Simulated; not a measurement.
# Os2Y2Se4, PBEsol +U: a self-consistent calculation at fixed positions

Program: an electronic-structure code (development build), plane waves with its own PAW datasets. The cell is a known structure type with other elements put in, at an estimated volume. It was generated, and needn't be a real material.

## Input

Lengths are in Å, energies in eV and positions fractional. Keys for the starting density, mixing and convergence are left out.

```yaml
crystal:
  lattice:
    - [0.0, 6.944934, 0.0]
    - [-2.004831, 1.157492, 6.843546]
    - [2.004831, 1.157492, 6.843546]
  atoms:
    - { symbol: Os, position: [0.0, 0.0, 0.0] }
    - { symbol: Os, position: [0.5, 0.5, 0.5] }
    - { symbol: "Y", position: [0.25, 0.25, 0.25] }
    - { symbol: "Y", position: [0.75, 0.75, 0.75] }
    - { symbol: Se, position: [0.37881, 0.86357, 0.86357] }
    - { symbol: Se, position: [0.87881, 0.36357, 0.36357] }
    - { symbol: Se, position: [0.12119, 0.63643, 0.63643] }
    - { symbol: Se, position: [0.62119, 0.13643, 0.13643] }
kpoints:
  mp_grid: { grid: [3, 5, 5], shift: [0.5, 0.0, 0.0] }
magnetization:
  spin_polarized: true
scf:
  occupations: { method: fermi_dirac, width: 0.0532 }
hamiltonian:
  pseudopotentials: { kind: paw }
  xc: pbesol
  hubbard:
    projectors: all-electron-ortho-atomic
    sites:
      - { species: Os, l: d, u_eff: 1.65 }
      - { species: Se, l: p, u_eff: 0.0 }
    v: [{ species: [Os, Se], l: [d, p], v: 0.49, r_cut: 3.569 }]
basis:
  ecutwfc: 420
```

## Result

- Free energy: -51785.8821 eV per cell, -6473.2353 eV per atom (its zero depends on the PAW datasets)
- Energy extrapolated to zero smearing: -51785.8814 eV per cell
- Valence electrons: 118
- k-points at the start of the run: 38 (the crystal's symmetry wasn't imposed)
- Spin: collinear
- Total spin moment of the cell: about 0.0 μB

Electrons near each atom are the smooth valence density's integral over a sphere (radii in Å: Os 1.40, Y 1.40, Se 1.40). The spheres may overlap, only waves up to 11 Å⁻¹ are summed, and the values aren't ionic charges. The spin moments are the program's own, from other spheres that don't overlap.

| Atom | Electrons | Spin moment, μB |
|---|---|---|
| Os 1 | 14.25 | 2.35 |
| Os 2 | 14.25 | -2.35 |
| Y 3 | 8.93 | 0.00 |
| Y 4 | 8.93 | 0.00 |
| Se 5 | 15.09 | -0.03 |
| Se 6 | 15.09 | 0.03 |
| Se 7 | 15.09 | 0.03 |
| Se 8 | 15.09 | -0.03 |

Long-wave Fourier components of the smooth valence density, as its integral over the cell times exp(-iG·r), in electrons:

| h k l | d, Å | Re | Im |
|---|---|---|---|
| 0 1 1 | 6.843 | 1.66 | 0.00 |
| 1 0 1 | 3.424 | 10.8 | 0.00 |
| 1 1 0 | 3.424 | 10.8 | 0.00 |
| 2 0 0 | 3.424 | 10.8 | 0.00 |
| 0 2 2 | 3.422 | -12.6 | 0.00 |
| 1 0 -1 | 3.289 | -14.6 | 0.00 |
| 1 -1 0 | 3.289 | -14.6 | 0.00 |
| 2 1 1 | 3.289 | -14.5 | 0.00 |
| 1 1 2 | 2.876 | 68.8 | 0.00 |
| 1 2 1 | 2.876 | 68.8 | 0.00 |
| 2 -1 -1 | 2.876 | 68.7 | 0.00 |
| 2 2 2 | 2.651 | 16.7 | 0.00 |
| 1 -2 -1 | 2.651 | 16.4 | 0.00 |
| 1 -1 -2 | 2.651 | 16.4 | 0.00 |

This state isn't known to be the ground state.
